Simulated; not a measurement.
# Ba2Ti2O6, r2SCAN +U: a self-consistent calculation at fixed positions

Program: an electronic-structure code (development build), plane waves with its own PAW datasets. The cell matches entry 2100859 of the Crystallography Open Database, at 1.038 times its volume per atom.

## Input

Lengths are in Å, energies in eV and positions fractional. Keys for the starting density, mixing and convergence are left out.

```yaml
crystal:
  lattice:
    - [4.05036479, 0.0, 4.06879487]
    - [0.0, 4.05036479, 0.0]
    - [4.05036479, 0.0, -4.06879487]
  atoms:
    - { symbol: Ba, position: [0.0, 0.0, 0.0] }
    - { symbol: Ba, position: [0.5, 0.0, 0.5] }
    - { symbol: Ti, position: [0.495, 0.5, 0.005] }
    - { symbol: Ti, position: [0.995, 0.5, 0.505] }
    - { symbol: O, position: [0.2595, 0.5, 0.2405] }
    - { symbol: O, position: [0.7595, 0.5, 0.7405] }
    - { symbol: O, position: [0.0085, 0.0, 0.4915] }
    - { symbol: O, position: [0.5085, 0.0, 0.9915] }
    - { symbol: O, position: [0.2585, 0.5, 0.7415] }
    - { symbol: O, position: [0.7585, 0.5, 0.2415] }
kpoints:
  mp_grid: { grid: [3, 5, 3], shift: [0.5, 0.0, 0.5] }
magnetization:
  spin_polarized: true
scf:
  occupations: { method: fermi_dirac, width: 0.1019 }
hamiltonian:
  pseudopotentials: { kind: paw }
  xc: r2scan
  hubbard:
    projectors: all-electron-ortho-atomic
    sites: [{ species: Ti, l: d, u: 5.37, j: 0.84 }]
basis:
  ecutwfc: 500
```

## Result

- Free energy: -20359.9150 eV per cell, -2035.9915 eV per atom (its zero depends on the PAW datasets)
- Energy extrapolated to zero smearing: -20359.9150 eV per cell
- Valence electrons: 80
- k-points at the start of the run: 12
- Spin: collinear, with every site's spin moment under 0.01 μB

Electrons near each atom are the smooth valence density's integral over a sphere (radii in Å: Ba 1.40, Ti 1.40, O 0.95). The spheres may overlap, only waves up to 11 Å⁻¹ are summed, and the values aren't ionic charges.

| Atom | Electrons |
|---|---|
| Ba 1 | 7.41 |
| Ba 2 | 7.41 |
| Ti 3 | 11.36 |
| Ti 4 | 11.36 |
| O 5 | 5.75 |
| O 6 | 5.75 |
| O 7 | 5.74 |
| O 8 | 5.74 |
| O 9 | 5.74 |
| O 10 | 5.74 |

Long-wave Fourier components of the smooth valence density, as its integral over the cell times exp(-iG·r), in electrons:

| h k l | d, Å | Re | Im |
|---|---|---|---|
| 1 0 -1 | 4.069 | -16.9 | -0.12 |
| 0 1 0 | 4.050 | -16.9 | 0.00 |
| 1 0 1 | 4.050 | -16.9 | 0.00 |
| 0 0 2 | 2.870 | 11.0 | -1.96 |
| 1 1 -1 | 2.870 | 11.0 | 1.96 |
| 1 -1 -1 | 2.870 | 11.0 | 1.96 |
| 2 0 0 | 2.870 | 11.0 | 1.96 |
| 1 1 1 | 2.864 | 10.9 | 0.00 |
| 1 -1 1 | 2.864 | 10.9 | 0.00 |
| 0 1 2 | 2.342 | 14.6 | 3.23 |
| 0 1 -2 | 2.342 | 14.6 | -3.23 |
| 2 1 0 | 2.342 | 14.6 | -3.23 |
| 2 -1 0 | 2.342 | 14.6 | -3.23 |
| 2 0 -2 | 2.034 | 29.9 | -2.98 |

This state isn't known to be the ground state.
